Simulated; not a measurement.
# S2LiGa, PBE with spin-orbit coupling: a self-consistent calculation at fixed positions

Program: an electronic-structure code (development build), plane waves with its own PAW datasets. The cell is a known structure type with other elements put in, then strained and with its atoms displaced. It was generated, and needn't be a real material.

## Input

Lengths are in Å, energies in eV and positions fractional. Keys for the starting density, mixing and convergence are left out.

```yaml
crystal:
  lattice:
    - [3.424509, 0.051272, -0.010624]
    - [-1.667852, 3.024164, 0.035902]
    - [-0.019292, 0.064138, 6.364149]
  atoms:
    - { symbol: S, position: [0.316707, 0.623984, 0.237616] }
    - { symbol: S, position: [0.695891, 0.358819, 0.769129] }
    - { symbol: Li, position: [0.989724, 0.020617, 0.484255] }
    - { symbol: Ga, position: [0.019026, 0.024406, 0.006739] }
kpoints:
  mp_grid: { grid: [6, 6, 3], shift: [0.5, 0.0, 0.0] }
magnetization:
  noncollinear: true
  spin_orbit: true
scf:
  occupations: { method: fermi_dirac, width: 0.0115 }
hamiltonian:
  pseudopotentials: { kind: paw_fr }
  xc: pbe
basis:
  ecutwfc: 420
```

## Result

- Free energy: -5795.1818 eV per cell, -1448.7954 eV per atom (its zero depends on the PAW datasets)
- Energy extrapolated to zero smearing: -5795.1818 eV per cell
- Valence electrons: 28
- k-points at the start of the run: 54
- Spin: spinor wavefunctions, with every site's spin moment under 0.01 μB

Electrons near each atom are the smooth valence density's integral over a sphere (radii in Å: S 1.32, Li 1.40, Ga 1.40). The spheres may overlap, only waves up to 11 Å⁻¹ are summed, and the values aren't ionic charges.

| Atom | Electrons |
|---|---|
| S 1 | 5.42 |
| S 2 | 5.37 |
| Li 3 | 2.71 |
| Ga 4 | 12.01 |

Long-wave Fourier components of the smooth valence density, as the integral over the cell of the density times exp(-iG·r), in electrons:

| h k l | d, Å | Re | Im |
|---|---|---|---|
| 0 0 1 | 6.363 | 10.2 | -0.75 |
| 0 0 2 | 3.182 | 5.32 | -0.14 |
| 0 1 0 | 3.048 | 7.12 | -1.83 |
| 1 0 0 | 3.023 | 8.86 | -0.89 |
| 1 -1 0 | 2.948 | 8.46 | 0.89 |
| 0 1 1 | 2.771 | 9.77 | -1.50 |
| 1 0 1 | 2.735 | 2.45 | -1.42 |
| 0 1 -1 | 2.728 | 3.25 | -0.84 |
| 1 0 -1 | 2.726 | 10.7 | -0.66 |
| 1 -1 -1 | 2.691 | 2.73 | 0.78 |
| 1 -1 1 | 2.659 | 10.3 | -1.00 |
| 0 1 2 | 2.224 | 10.8 | -1.67 |
| 1 0 2 | 2.196 | 9.15 | -1.12 |
| 1 0 -2 | 2.187 | 10.2 | -0.46 |

This state isn't known to be the ground state.
